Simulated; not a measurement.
# Pd3Tl3Ce3C, PBE: a self-consistent calculation at fixed positions

Program: an electronic-structure code (development build), plane waves with its own PAW datasets. The cell is a crystal's, with a point defect. It was generated, and needn't be a real material.

## Input

Lengths are in Å, energies in eV and positions fractional. Keys for the starting density, mixing and convergence are left out.

```yaml
crystal:
  lattice:
    - [8.104306, 0.056434, 0.080818]
    - [-4.00328, 6.886029, -0.277264]
    - [0.040852, -0.138248, 3.965798]
  atoms:
    - { symbol: Pd, position: [0.002678, 0.017467, 0.492183] }
    - { symbol: Tl, position: [0.249867, 0.998567, 0.987691] }
    - { symbol: Tl, position: [0.747505, 0.737085, 0.997905] }
    - { symbol: Tl, position: [0.972837, 0.238671, 0.96551] }
    - { symbol: Pd, position: [0.333621, 0.677816, 0.997412] }
    - { symbol: Pd, position: [0.682341, 0.350384, 0.987375] }
    - { symbol: Ce, position: [0.567206, 0.98976, 0.552899] }
    - { symbol: Ce, position: [0.415424, 0.399008, 0.504727] }
    - { symbol: Ce, position: [0.009079, 0.578871, 0.478824] }
    - { symbol: C, position: [0.046331, 0.28724, 0.427066] }
kpoints:
  mp_grid: { grid: [3, 3, 5], shift: [0.5, 0.0, 0.0] }
magnetization:
  spin_polarized: false
scf:
  occupations: { method: fermi_dirac }
  lower_state_search: "off"
hamiltonian:
  pseudopotentials: { kind: paw }
  xc: pbe
basis:
  ecutwfc: 420
```

## Result

- Free energy: -75229.5457 eV per cell, -7522.9546 eV per atom (its zero depends on the PAW datasets)
- Energy extrapolated to zero smearing: -75229.2217 eV per cell
- Valence electrons: 133
- k-points at the start of the run: 23
- Spin: not polarised

Electrons near each atom are the smooth valence density's integral over a sphere (radii in Å: Pd 1.40, Tl 1.40, Ce 1.40, C 1.06). The spheres may overlap, only waves up to 11 Å⁻¹ are summed, and the values aren't ionic charges.

| Atom | Electrons |
|---|---|
| Pd 1 | 17.52 |
| Tl 2 | 11.42 |
| Tl 3 | 11.37 |
| Tl 4 | 11.86 |
| Pd 5 | 17.27 |
| Pd 6 | 17.31 |
| Ce 7 | 9.33 |
| Ce 8 | 9.30 |
| Ce 9 | 9.36 |
| C 10 | 3.98 |

Long-wave Fourier components of the smooth valence density, as its integral over the cell times exp(-iG·r), in electrons:

| h k l | d, Å | Re | Im |
|---|---|---|---|
| 1 0 0 | 7.034 | 8.34 | -0.17 |
| 1 -1 0 | 6.942 | 1.63 | 3.08 |
| 0 1 0 | 6.901 | 3.09 | -4.22 |
| 2 -1 0 | 4.051 | 23.8 | 10.6 |
| 1 1 0 | 4.027 | 23.9 | -14.6 |
| 1 -2 0 | 3.975 | 21.5 | 1.14 |
| 0 0 1 | 3.958 | 17.9 | 3.54 |
| 0 1 -1 | 3.541 | -14.8 | 3.62 |
| 1 -1 1 | 3.519 | -15.6 | -6.76 |
| 2 0 0 | 3.517 | 3.99 | 2.04 |
| 1 0 -1 | 3.475 | -13.9 | 7.16 |
| 2 -2 0 | 3.471 | 3.02 | -2.23 |
| 0 2 0 | 3.451 | 0.94 | -0.21 |
| 1 0 1 | 3.425 | -17.1 | 0.66 |

This state isn't known to be the ground state.
